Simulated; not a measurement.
# Pt7Ba2Cu3K, PBEsol: a self-consistent calculation at fixed positions

Program: an electronic-structure code (development build), plane waves with its own PAW datasets. The cell is disordered. It was generated, and needn't be a real material.

## Input

Lengths are in Å, energies in eV and positions fractional. Keys for the starting density, mixing and convergence are left out.

```yaml
crystal:
  lattice:
    - [5.231058, 0.601437, 0.103571]
    - [-0.308584, 7.149754, -0.29876]
    - [-0.485495, -1.145082, 6.642545]
  atoms:
    - { symbol: Pt, position: [0.257384, 0.770597, 0.246699] }
    - { symbol: Pt, position: [0.873305, 0.962956, 0.160389] }
    - { symbol: Pt, position: [0.609314, 0.125173, 0.808637] }
    - { symbol: Pt, position: [0.448437, 0.129966, 0.149834] }
    - { symbol: Ba, position: [0.132723, 0.759312, 0.675914] }
    - { symbol: Ba, position: [0.164436, 0.16085, 0.51263] }
    - { symbol: Cu, position: [0.644467, 0.794198, 0.858243] }
    - { symbol: Pt, position: [0.646057, 0.300403, 0.495608] }
    - { symbol: K, position: [0.884882, 0.503349, 0.257302] }
    - { symbol: Pt, position: [0.613766, 0.882629, 0.489896] }
    - { symbol: Pt, position: [0.08558, 0.45122, 0.875959] }
    - { symbol: Cu, position: [0.545255, 0.483786, 0.912222] }
    - { symbol: Cu, position: [0.057605, 0.132107, 0.932489] }
kpoints:
  mp_grid: { grid: [4, 3, 3], shift: [0.0, 0.0, 0.0] }
magnetization:
  spin_polarized: false
scf:
  occupations: { method: fermi_dirac }
  lower_state_search: "off"
hamiltonian:
  pseudopotentials: { kind: paw }
  xc: pbesol
basis:
  ecutwfc: 420
```

## Result

- Free energy: -119690.1994 eV per cell, -9206.9384 eV per atom (its zero depends on the PAW datasets)
- Energy extrapolated to zero smearing: -119690.0627 eV per cell
- Valence electrons: 212
- k-points at the start of the run: 19
- Spin: not polarised

Electrons near each atom are the smooth valence density's integral over a sphere (radii in Å: Pt 1.40, Ba 1.40, Cu 1.40, K 1.40). The spheres may overlap, only waves up to 11 Å⁻¹ are summed, and the values aren't ionic charges.

| Atom | Electrons |
|---|---|
| Pt 1 | 17.06 |
| Pt 2 | 17.18 |
| Pt 3 | 17.25 |
| Pt 4 | 17.14 |
| Ba 5 | 7.53 |
| Ba 6 | 7.71 |
| Cu 7 | 18.69 |
| Pt 8 | 17.02 |
| K 9 | 8.08 |
| Pt 10 | 17.16 |
| Pt 11 | 17.02 |
| Cu 12 | 18.53 |
| Cu 13 | 18.94 |

Long-wave Fourier components of the smooth valence density, as its integral over the cell times exp(-iG·r), in electrons:

| h k l | d, Å | Re | Im |
|---|---|---|---|
| 0 1 0 | 6.996 | 28.1 | -9.39 |
| 0 0 1 | 6.600 | 34.6 | 12.5 |
| 0 1 -1 | 5.377 | -13.9 | 9.23 |
| 1 0 0 | 5.245 | -21.4 | 20.9 |
| 0 1 1 | 4.378 | 6.84 | -22.2 |
| 1 1 0 | 4.316 | -3.13 | 7.17 |
| 1 0 -1 | 4.228 | 23.5 | 2.37 |
| 1 -1 0 | 4.086 | -3.24 | 11.0 |
| 1 0 1 | 3.994 | -2.84 | -15.0 |
| 1 1 -1 | 3.938 | -5.65 | 8.13 |
| 1 -1 1 | 3.594 | 8.06 | 25.0 |
| 0 2 0 | 3.498 | -0.46 | 2.94 |
| 0 2 -1 | 3.389 | 24.3 | -23.1 |
| 1 -1 -1 | 3.366 | 47.6 | -1.10 |

This state isn't known to be the ground state.
